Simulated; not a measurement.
# CrFeRh, PBEsol: a self-consistent calculation at fixed positions

Program: an electronic-structure code (development build), plane waves with its own PAW datasets. The cell is a known structure type with other elements put in, at an estimated volume. It was generated, and needn't be a real material.

## Input

Lengths are in Å, energies in eV and positions fractional. Keys for the starting density, mixing and convergence are left out.

```yaml
crystal:
  lattice:
    - [2.54228613, 0.0, 0.0]
    - [-1.27114307, 2.20168438, 0.0]
    - [0.0, 0.0, 6.22717735]
  atoms:
    - { symbol: Cr, position: [0.0, 0.0, 0.0], spin: 2.14, spin_axis: [0.0, 0.0, 1.0] }
    - { symbol: Fe, position: [0.333333333, 0.666666667, 0.333333333], spin: 2.86, spin_axis: [1.0, 0.0, 0.0] }
    - { symbol: Rh, position: [0.666666667, 0.333333333, 0.666666667] }
kpoints:
  mp_grid: { grid: [8, 8, 3], shift: [0.0, 0.0, 0.0] }
magnetization:
  noncollinear: true
  spin_orbit: false
scf:
  occupations: { method: fermi_dirac, width: 0.1312 }
hamiltonian:
  pseudopotentials: { kind: paw }
  xc: pbesol
basis:
  ecutwfc: 420
```

## Result

The moments were held by a constraint that the input above leaves out: spin_locking {"lock_directions": true}.

- Free energy: -14136.5014 eV per cell, -4712.1671 eV per atom (its zero depends on the PAW datasets)
- Energy extrapolated to zero smearing: -14136.3857 eV per cell
- Valence electrons: 47
- k-points at the start of the run: 25
- Spin: spinor wavefunctions
- Total spin moment of the cell: about (1.6, 0.0, 0.0) μB

Electrons near each atom are the smooth valence density's integral over a sphere (radii in Å: Cr 1.40, Fe 1.40, Rh 1.40). The spheres may overlap, only waves up to 11 Å⁻¹ are summed, and the values aren't ionic charges. The spin moments are the program's own, under a smooth weight round each atom that overlaps its neighbours', so an atom can show some of a neighbour's spin and they needn't add up to the total.

| Atom | Electrons | Spin moment (x, y, z), μB |
|---|---|---|
| Cr 1 | 13.98 | 0.01, 0.00, 0.00 |
| Fe 2 | 16.13 | 1.54, 0.00, 0.00 |
| Rh 3 | 16.91 | 0.05, 0.00, 0.00 |

Long-wave Fourier components of the smooth valence density, as its integral over the cell times exp(-iG·r), in electrons:

| h k l | d, Å | Re | Im |
|---|---|---|---|
| 0 0 1 | 6.227 | -2.27 | 0.38 |
| 0 0 2 | 3.114 | -1.73 | 0.60 |
| 0 1 0 | 2.202 | -1.15 | 1.29 |
| 1 0 0 | 2.202 | -1.15 | -1.29 |
| 1 -1 0 | 2.202 | -1.15 | 1.29 |
| 0 1 1 | 2.076 | 22.4 | 0.00 |
| 0 1 -1 | 2.076 | -1.05 | -1.41 |
| 1 0 1 | 2.076 | -1.05 | 1.41 |
| 1 0 -1 | 2.076 | 22.4 | 0.00 |
| 1 -1 1 | 2.076 | 22.4 | 0.00 |
| 1 -1 -1 | 2.076 | -1.05 | -1.41 |
| 0 0 3 | 2.076 | 22.5 | 0.01 |
| 0 1 2 | 1.798 | -0.71 | -1.66 |
| 0 1 -2 | 1.798 | 18.7 | 0.00 |
